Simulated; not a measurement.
# BaTm2FeO5, r2SCAN: a self-consistent calculation at fixed positions

Program: an electronic-structure code (development build), plane waves with its own PAW datasets. The cell is a known structure type with other elements put in, at an estimated volume. It was generated, and needn't be a real material.

## Input

Lengths are in Å, energies in eV and positions fractional. Keys for the starting density, mixing and convergence are left out.

```yaml
crystal:
  lattice:
    - [0.0, 5.71379414, 0.0]
    - [3.74629343, 0.0, 0.0]
    - [1.87314622, 2.85689757, -5.61532501]
  atoms:
    - { symbol: Ba, position: [0.5, 0.0, 0.0] }
    - { symbol: Tm, position: [0.2032, 0.2032, 0.5936] }
    - { symbol: Tm, position: [0.7968, 0.7968, 0.4064] }
    - { symbol: Fe, position: [0.0, 0.5, 0.0] }
    - { symbol: O, position: [0.3903, 0.65, 0.7] }
    - { symbol: O, position: [0.9097, 0.65, 0.7] }
    - { symbol: O, position: [0.6097, 0.35, 0.3] }
    - { symbol: O, position: [0.0903, 0.35, 0.3] }
    - { symbol: O, position: [0.0, 0.0, 0.0] }
kpoints:
  mp_grid: { grid: [4, 5, 3], shift: [0.5, 0.5, 0.5] }
magnetization:
  spin_polarized: true
scf:
  occupations: { method: fermi_dirac }
hamiltonian:
  pseudopotentials: { kind: paw }
  xc: r2scan
basis:
  ecutwfc: 500
```

## Result

- Free energy: -39152.8274 eV per cell, -4350.3142 eV per atom (its zero depends on the PAW datasets)
- Energy extrapolated to zero smearing: -39152.7549 eV per cell
- Valence electrons: 102
- k-points at the start of the run: 30 (the crystal's symmetry wasn't imposed)
- Spin: collinear
- Total spin moment of the cell: about 8.0 μB

Electrons near each atom are the smooth valence density's integral over a sphere (radii in Å: Ba 1.40, Tm 1.40, Fe 1.40, O 0.95). The spheres may overlap, only waves up to 11 Å⁻¹ are summed, and the values aren't ionic charges. The spin moments are the program's own, from other spheres that don't overlap.

| Atom | Electrons | Spin moment, μB |
|---|---|---|
| Ba 1 | 7.41 | -0.01 |
| Tm 2 | 20.99 | 1.81 |
| Tm 3 | 20.99 | 1.81 |
| Fe 4 | 16.09 | 3.41 |
| O 5 | 5.72 | 0.09 |
| O 6 | 5.72 | 0.09 |
| O 7 | 5.72 | 0.09 |
| O 8 | 5.72 | 0.09 |
| O 9 | 5.89 | 0.18 |

Long-wave Fourier components of the smooth valence density, as its integral over the cell times exp(-iG·r), in electrons:

| h k l | d, Å | Re | Im |
|---|---|---|---|
| 0 0 1 | 5.615 | -13.5 | 0.00 |
| 1 0 1 | 5.093 | 25.0 | 0.00 |
| 1 0 0 | 5.093 | 25.0 | 0.00 |
| 0 1 0 | 3.554 | -4.74 | 0.00 |
| 0 1 1 | 3.554 | -4.74 | 0.00 |
| 1 1 1 | 3.133 | 20.5 | 0.00 |
| 1 -1 0 | 3.133 | 20.5 | 0.00 |
| 1 0 2 | 3.131 | -13.4 | 0.00 |
| 1 0 -1 | 3.131 | -13.4 | 0.00 |
| 2 0 1 | 2.857 | 31.3 | 0.00 |
| 0 0 2 | 2.808 | 15.6 | 0.00 |
| 1 -1 1 | 2.736 | -33.7 | 0.00 |
| 1 1 0 | 2.736 | -33.7 | 0.00 |
| 1 1 2 | 2.736 | -33.7 | 0.00 |

This state isn't known to be the ground state. An open f shell has many self-consistent states, and a run often ends in a higher one.
